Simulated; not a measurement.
# Ce4Pt8Si4, r2SCAN: a self-consistent calculation at fixed positions

Program: an electronic-structure code (development build), plane waves with its own PAW datasets. The cell is a known structure type with other elements put in, at an estimated volume. It was generated, and needn't be a real material.

## Input

Lengths are in Å, energies in eV and positions fractional. Keys for the starting density, mixing and convergence are left out.

```yaml
crystal:
  lattice:
    - [0.0, 4.065993, 0.0]
    - [4.065993, 0.0, 0.0]
    - [2.032997, 2.032997, -17.687691]
  atoms:
    - { symbol: Ce, position: [0.44951, 0.19951, 0.60098] }
    - { symbol: Ce, position: [0.19951, 0.44951, 0.10098] }
    - { symbol: Ce, position: [0.55049, 0.80049, 0.39902] }
    - { symbol: Ce, position: [0.80049, 0.55049, 0.89902] }
    - { symbol: Pt, position: [0.875, 0.125, 0.75] }
    - { symbol: Pt, position: [0.125, 0.875, 0.25] }
    - { symbol: Pt, position: [0.625, 0.375, 0.25] }
    - { symbol: Pt, position: [0.375, 0.625, 0.75] }
    - { symbol: Pt, position: [0.2719, 0.0219, 0.9562] }
    - { symbol: Pt, position: [0.0219, 0.2719, 0.4562] }
    - { symbol: Pt, position: [0.7281, 0.9781, 0.0438] }
    - { symbol: Pt, position: [0.9781, 0.7281, 0.5438] }
    - { symbol: Si, position: [0.33862, 0.08862, 0.82276] }
    - { symbol: Si, position: [0.08862, 0.33862, 0.32276] }
    - { symbol: Si, position: [0.66138, 0.91138, 0.17724] }
    - { symbol: Si, position: [0.91138, 0.66138, 0.67724] }
kpoints:
  mp_grid: { grid: [5, 5, 1], shift: [0.0, 0.0, 0.0] }
magnetization:
  spin_polarized: false
scf:
  occupations: { method: fermi_dirac }
  lower_state_search: standard
hamiltonian:
  pseudopotentials: { kind: paw }
  xc: r2scan
basis:
  ecutwfc: 500
```

## Result

- Free energy: -129227.4850 eV per cell, -8076.7178 eV per atom (its zero depends on the PAW datasets)
- Energy extrapolated to zero smearing: -129227.0803 eV per cell
- Valence electrons: 208
- k-points at the start of the run: 9
- Spin: not polarised

Electrons near each atom are the smooth valence density's integral over a sphere (radii in Å: Ce 1.40, Pt 1.40, Si 1.40). The spheres may overlap, only waves up to 11 Å⁻¹ are summed, and the values aren't ionic charges.

| Atom | Electrons |
|---|---|
| Ce 1 | 9.32 |
| Ce 2 | 9.32 |
| Ce 3 | 9.32 |
| Ce 4 | 9.32 |
| Pt 5 | 17.38 |
| Pt 6 | 17.38 |
| Pt 7 | 17.38 |
| Pt 8 | 17.38 |
| Pt 9 | 17.31 |
| Pt 10 | 17.31 |
| Pt 11 | 17.31 |
| Pt 12 | 17.31 |
| Si 13 | 4.09 |
| Si 14 | 4.09 |
| Si 15 | 4.09 |
| Si 16 | 4.09 |

Long-wave Fourier components of the smooth valence density, as its integral over the cell times exp(-iG·r), in electrons:

| h k l | d, Å | Re | Im |
|---|---|---|---|
| 0 0 2 | 8.844 | -5.83 | 0.00 |
| 0 0 4 | 4.422 | 55.1 | 0.00 |
| 0 1 0 | 4.039 | 15.8 | 0.00 |
| 0 1 1 | 4.039 | 15.8 | 0.00 |
| 1 0 0 | 4.039 | 15.8 | 0.00 |
| 1 0 1 | 4.039 | -15.8 | 0.00 |
| 0 1 2 | 3.844 | 20.1 | 0.00 |
| 1 0 2 | 3.844 | 20.1 | 0.00 |
| 0 1 -1 | 3.844 | 20.1 | 0.00 |
| 1 0 -1 | 3.844 | -20.1 | 0.00 |
| 0 1 -2 | 3.525 | 11.1 | 0.00 |
| 1 0 -2 | 3.525 | 11.1 | 0.00 |
| 0 1 3 | 3.525 | 11.1 | 0.00 |
| 1 0 3 | 3.525 | -11.1 | 0.00 |

This state isn't known to be the ground state.
